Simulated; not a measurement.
# Si6Mo10, r2SCAN: a self-consistent calculation at fixed positions

Program: an electronic-structure code (development build), plane waves with its own PAW datasets. The cell is strained, with displaced atoms. It was generated, and needn't be a real material.

## Input

Lengths are in Å, energies in eV and positions fractional. Keys for the starting density, mixing and convergence are left out.

```yaml
crystal:
  lattice:
    - [0.024317, -0.042198, 4.834317]
    - [4.713587, -4.776092, 2.482451]
    - [4.699939, 4.786761, -2.43471]
  atoms:
    - { symbol: Si, position: [0.246332, 0.997153, 0.993888] }
    - { symbol: Si, position: [0.757947, 0.010361, 0.987241] }
    - { symbol: Mo, position: [0.734276, 0.494486, 0.498101] }
    - { symbol: Mo, position: [0.240491, 0.503706, 0.497261] }
    - { symbol: Si, position: [0.676381, 0.497561, 0.822013] }
    - { symbol: Si, position: [0.138225, 0.173738, 0.486909] }
    - { symbol: Si, position: [0.328643, 0.478567, 0.15177] }
    - { symbol: Si, position: [0.803934, 0.848427, 0.519139] }
    - { symbol: Mo, position: [0.214236, 0.850183, 0.281465] }
    - { symbol: Mo, position: [0.073073, 0.681112, 0.850329] }
    - { symbol: Mo, position: [0.776179, 0.14834, 0.705001] }
    - { symbol: Mo, position: [0.926152, 0.284662, 0.132721] }
    - { symbol: Mo, position: [0.295184, 0.300879, 0.865231] }
    - { symbol: Mo, position: [0.436099, 0.857876, 0.712694] }
    - { symbol: Mo, position: [0.737445, 0.715788, 0.18166] }
    - { symbol: Mo, position: [0.581847, 0.117905, 0.270762] }
kpoints:
  mp_grid: { grid: [4, 3, 3], shift: [0.5, 0.0, 0.5] }
magnetization:
  spin_polarized: false
scf:
  occupations: { method: fermi_dirac }
  lower_state_search: "off"
hamiltonian:
  pseudopotentials: { kind: paw }
  xc: r2scan
basis:
  ecutwfc: 500
```

## Result

- Free energy: -53513.8821 eV per cell, -3344.6176 eV per atom (its zero depends on the PAW datasets)
- Energy extrapolated to zero smearing: -53513.7311 eV per cell
- Valence electrons: 164
- k-points at the start of the run: 18
- Spin: not polarised

Electrons near each atom are the smooth valence density's integral over a sphere (radii in Å: Si 1.40, Mo 1.40). The spheres may overlap, only waves up to 11 Å⁻¹ are summed, and the values aren't ionic charges.

| Atom | Electrons |
|---|---|
| Si 1 | 4.59 |
| Si 2 | 4.72 |
| Mo 3 | 13.27 |
| Mo 4 | 13.18 |
| Si 5 | 4.11 |
| Si 6 | 3.96 |
| Si 7 | 4.20 |
| Si 8 | 4.20 |
| Mo 9 | 12.99 |
| Mo 10 | 13.04 |
| Mo 11 | 13.11 |
| Mo 12 | 13.09 |
| Mo 13 | 13.20 |
| Mo 14 | 13.01 |
| Mo 15 | 12.96 |
| Mo 16 | 13.10 |

Long-wave Fourier components of the smooth valence density, as its integral over the cell times exp(-iG·r), in electrons:

| h k l | d, Å | Re | Im |
|---|---|---|---|
| 0 0 1 | 6.701 | -2.91 | -1.22 |
| 0 1 0 | 6.685 | -4.22 | -0.16 |
| 0 1 -1 | 4.760 | 6.07 | -0.78 |
| 0 1 1 | 4.707 | 10.8 | -7.39 |
| 1 1 -1 | 4.340 | 0.04 | 1.91 |
| 1 1 0 | 4.318 | -1.92 | 3.69 |
| 1 0 -1 | 4.282 | -0.05 | -1.30 |
| 1 0 0 | 4.280 | 0.15 | 2.00 |
| 0 0 2 | 3.351 | -19.8 | -0.80 |
| 0 2 0 | 3.343 | -12.6 | -0.85 |
| 1 2 -1 | 3.221 | -17.0 | -3.53 |
| 1 1 -2 | 3.210 | 18.7 | 1.91 |
| 1 2 0 | 3.204 | 13.0 | -4.83 |
| 1 1 1 | 3.182 | -15.6 | 3.19 |

This state isn't known to be the ground state.
